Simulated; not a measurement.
# Ge6Mn6Sc, a composed functional: a self-consistent calculation at fixed positions

Program: an electronic-structure code (development build), plane waves with its own PAW datasets. The cell is disordered. It was generated, and needn't be a real material.

## Input

Lengths are in Å, energies in eV and positions fractional. Keys for the starting density, mixing and convergence are left out.

```yaml
crystal:
  lattice:
    - [6.110554, 0.829247, -0.374992]
    - [1.155767, 5.80871, 0.334399]
    - [-0.875175, -0.002616, 5.486424]
  atoms:
    - { symbol: Ge, position: [0.160957, 0.663711, 0.970492] }
    - { symbol: Ge, position: [0.43684, 0.831204, 0.913744] }
    - { symbol: Mn, position: [0.33958, 0.241852, 0.982094] }
    - { symbol: Mn, position: [0.816453, 0.639049, 0.195761] }
    - { symbol: Mn, position: [0.346112, 0.825771, 0.314285] }
    - { symbol: Mn, position: [0.408485, 0.156673, 0.557478] }
    - { symbol: Mn, position: [0.58296, 0.390967, 0.314655] }
    - { symbol: Mn, position: [0.024094, 0.846329, 0.535751] }
    - { symbol: Sc, position: [0.909505, 0.466661, 0.677337] }
    - { symbol: Ge, position: [0.484388, 0.504475, 0.702566] }
    - { symbol: Ge, position: [0.76254, 0.886892, 0.822359] }
    - { symbol: Ge, position: [0.034801, 0.068506, 0.948434] }
    - { symbol: Ge, position: [0.015792, 0.215454, 0.320624] }
kpoints:
  mp_grid: { grid: [3, 3, 4], shift: [0.5, 0.5, 0.5] }
magnetization:
  spin_polarized: false
scf:
  occupations: { method: fermi_dirac }
  lower_state_search: "off"
hamiltonian:
  pseudopotentials: { kind: paw }
  xc: { exchange: { b88: 0.59, slater: 0.41 }, correlation: lyp }
basis:
  ecutwfc: 420
```

## Result

- Free energy: -50837.6556 eV per cell, -3910.5889 eV per atom (its zero depends on the PAW datasets)
- Energy extrapolated to zero smearing: -50837.3513 eV per cell
- Valence electrons: 185
- k-points at the start of the run: 18
- Spin: not polarised

Electrons near each atom are the smooth valence density's integral over a sphere (radii in Å: Ge 1.40, Mn 1.40, Sc 1.40). The spheres may overlap, only waves up to 11 Å⁻¹ are summed, and the values aren't ionic charges.

| Atom | Electrons |
|---|---|
| Ge 1 | 13.83 |
| Ge 2 | 13.84 |
| Mn 3 | 14.86 |
| Mn 4 | 14.69 |
| Mn 5 | 14.90 |
| Mn 6 | 14.77 |
| Mn 7 | 14.67 |
| Mn 8 | 14.67 |
| Sc 9 | 10.10 |
| Ge 10 | 13.40 |
| Ge 11 | 13.68 |
| Ge 12 | 13.79 |
| Ge 13 | 13.49 |

Long-wave Fourier components of the smooth valence density, as its integral over the cell times exp(-iG·r), in electrons:

| h k l | d, Å | Re | Im |
|---|---|---|---|
| 1 0 0 | 5.686 | -2.96 | -15.9 |
| 0 1 0 | 5.590 | 4.45 | 10.8 |
| 0 0 1 | 5.397 | 8.41 | 4.42 |
| 1 1 0 | 4.884 | 5.65 | -7.82 |
| 1 0 -1 | 4.478 | 1.59 | -3.86 |
| 0 1 1 | 4.096 | -1.55 | 19.1 |
| 1 1 -1 | 3.847 | 12.2 | 6.68 |
| 0 1 -1 | 3.700 | 10.3 | 3.58 |
| 1 0 1 | 3.521 | 4.76 | -12.8 |
| 1 -1 0 | 3.451 | 17.8 | -22.7 |
| 1 1 1 | 3.431 | -32.3 | -6.49 |
| 1 -1 -1 | 3.225 | 14.1 | 12.0 |
| 2 1 0 | 2.966 | 0.28 | -12.1 |
| 1 2 0 | 2.925 | -9.10 | 5.21 |

This state isn't known to be the ground state.
